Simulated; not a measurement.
# Ag6Ge2Fe2, PBE: a self-consistent calculation at fixed positions

Program: an electronic-structure code (development build), plane waves with its own PAW datasets. The cell is a known structure type with other elements put in, at an estimated volume. It was generated, and needn't be a real material.

## Input

Lengths are in Å, energies in eV and positions fractional. Keys for the starting density, mixing and convergence are left out.

```yaml
crystal:
  lattice:
    - [5.704431, 0.0, 0.0]
    - [0.0, 10.101596, 0.0]
    - [0.0, 0.0, 3.48208]
  atoms:
    - { symbol: Ag, position: [0.807, 0.153, 0.5] }
    - { symbol: Ag, position: [0.193, 0.653, 0.5] }
    - { symbol: Ag, position: [0.302, 0.0, 0.0] }
    - { symbol: Ag, position: [0.698, 0.5, 0.0] }
    - { symbol: Ge, position: [0.08, 0.0, 0.5] }
    - { symbol: Ge, position: [0.92, 0.5, 0.5] }
    - { symbol: Fe, position: [0.5, 0.25, 0.0], spin: 4.0 }
    - { symbol: Fe, position: [0.5, 0.75, 0.0], spin: -4.0 }
    - { symbol: Ag, position: [0.807, 0.847, 0.5] }
    - { symbol: Ag, position: [0.193, 0.347, 0.5] }
kpoints:
  mp_grid: { grid: [3, 2, 5], shift: [0.0, 0.5, 0.0] }
magnetization:
  spin_polarized: true
  magnetic_field: 18.32
scf:
  occupations: { method: gaussian, width: 0.0269 }
hamiltonian:
  pseudopotentials: { kind: paw }
  xc: pbe
basis:
  ecutwfc: 420
```

## Result

- Free energy: -63081.6303 eV per cell, -6308.1630 eV per atom (its zero depends on the PAW datasets)
- Energy extrapolated to zero smearing: -63081.6278 eV per cell
- Valence electrons: 174
- k-points at the start of the run: 9
- Spin: collinear
- Total spin moment of the cell: about 0.1 μB

Electrons near each atom are the smooth valence density's integral over a sphere (radii in Å: Ag 1.40, Ge 1.40, Fe 1.40). The spheres may overlap, only waves up to 11 Å⁻¹ are summed, and the values aren't ionic charges. The spin moments are the program's own, from other spheres that don't overlap.

| Atom | Electrons | Spin moment, μB |
|---|---|---|
| Ag 1 | 18.23 | 0.03 |
| Ag 2 | 18.23 | -0.03 |
| Ag 3 | 18.50 | 0.00 |
| Ag 4 | 18.50 | 0.00 |
| Ge 5 | 14.10 | 0.00 |
| Ge 6 | 14.10 | 0.00 |
| Fe 7 | 15.17 | 2.97 |
| Fe 8 | 15.17 | -2.97 |
| Ag 9 | 18.23 | -0.03 |
| Ag 10 | 18.23 | 0.03 |

Long-wave Fourier components of the smooth valence density, as its integral over the cell times exp(-iG·r), in electrons:

| h k l | d, Å | Re | Im |
|---|---|---|---|
| 1 0 0 | 5.704 | 5.80 | 0.00 |
| 0 2 0 | 5.051 | 6.12 | 0.00 |
| 1 1 0 | 4.967 | 0.00 | -7.37 |
| 1 -1 0 | 4.967 | 0.00 | -7.38 |
| 1 2 0 | 3.781 | 28.1 | 0.00 |
| 1 -2 0 | 3.781 | 28.1 | 0.00 |
| 0 0 1 | 3.482 | -24.3 | 0.00 |
| 1 0 1 | 2.972 | -64.9 | 0.00 |
| 1 0 -1 | 2.972 | -64.9 | 0.00 |
| 1 3 0 | 2.900 | 0.00 | -76.7 |
| 1 -3 0 | 2.900 | 0.00 | -76.7 |
| 0 2 1 | 2.867 | 0.06 | 0.00 |
| 0 2 -1 | 2.867 | 0.06 | 0.00 |
| 2 0 0 | 2.852 | -23.7 | 0.00 |

This state isn't known to be the ground state.
